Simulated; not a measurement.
# Pt3SiTi, r2SCAN: a self-consistent calculation at fixed positions

Program: an electronic-structure code (development build), plane waves with its own PAW datasets. The cell is a known structure type with other elements put in, then strained and with its atoms displaced. It was generated, and needn't be a real material.

## Input

Lengths are in Å, energies in eV and positions fractional. Keys for the starting density, mixing and convergence are left out.

```yaml
crystal:
  lattice:
    - [3.995102, 0.030725, 0.071989]
    - [0.030725, 3.945716, -0.054103]
    - [0.091246, -0.068575, 5.002059]
  atoms:
    - { symbol: Pt, position: [0.460707, 0.498836, 0.150106] }
    - { symbol: Si, position: [0.485724, 0.475559, 0.660458] }
    - { symbol: Pt, position: [0.027124, 0.495516, 0.503166] }
    - { symbol: Pt, position: [0.507496, 0.981617, 0.524429] }
    - { symbol: Ti, position: [0.025882, 0.012103, 0.018214] }
kpoints:
  mp_grid: { grid: [5, 5, 4], shift: [0.5, 0.0, 0.5] }
magnetization:
  spin_polarized: false
scf:
  occupations: { method: fermi_dirac }
  lower_state_search: "off"
hamiltonian:
  pseudopotentials: { kind: paw }
  xc: r2scan
basis:
  ecutwfc: 500
```

## Result

- Free energy: -40753.5806 eV per cell, -8150.7161 eV per atom (its zero depends on the PAW datasets)
- Energy extrapolated to zero smearing: -40753.4994 eV per cell
- Valence electrons: 70
- k-points at the start of the run: 50
- Spin: not polarised

Electrons near each atom are the smooth valence density's integral over a sphere (radii in Å: Pt 1.40, Si 1.40, Ti 1.40). The spheres may overlap, only waves up to 11 Å⁻¹ are summed, and the values aren't ionic charges.

| Atom | Electrons |
|---|---|
| Pt 1 | 17.37 |
| Si 2 | 5.92 |
| Pt 3 | 17.65 |
| Pt 4 | 17.63 |
| Ti 5 | 10.50 |

Long-wave Fourier components of the smooth valence density, as its integral over the cell times exp(-iG·r), in electrons:

| h k l | d, Å | Re | Im |
|---|---|---|---|
| 0 0 1 | 4.998 | -12.5 | -8.39 |
| 1 0 0 | 3.993 | -6.58 | -6.57 |
| 0 1 0 | 3.944 | -6.69 | 0.08 |
| 1 0 1 | 3.177 | -0.88 | 4.08 |
| 0 1 -1 | 3.139 | 1.68 | -10.2 |
| 1 0 -1 | 3.065 | 3.71 | -6.74 |
| 0 1 1 | 3.055 | 1.30 | 7.15 |
| 1 1 0 | 2.829 | -3.02 | 1.98 |
| 1 -1 0 | 2.784 | -2.55 | 5.42 |
| 0 0 2 | 2.499 | 20.4 | -13.7 |
| 1 -1 1 | 2.480 | 29.4 | -11.2 |
| 1 1 1 | 2.468 | 29.4 | -9.58 |
| 1 1 -1 | 2.456 | 26.1 | 7.73 |
| 1 -1 -1 | 2.386 | 25.4 | 6.02 |

This state isn't known to be the ground state.
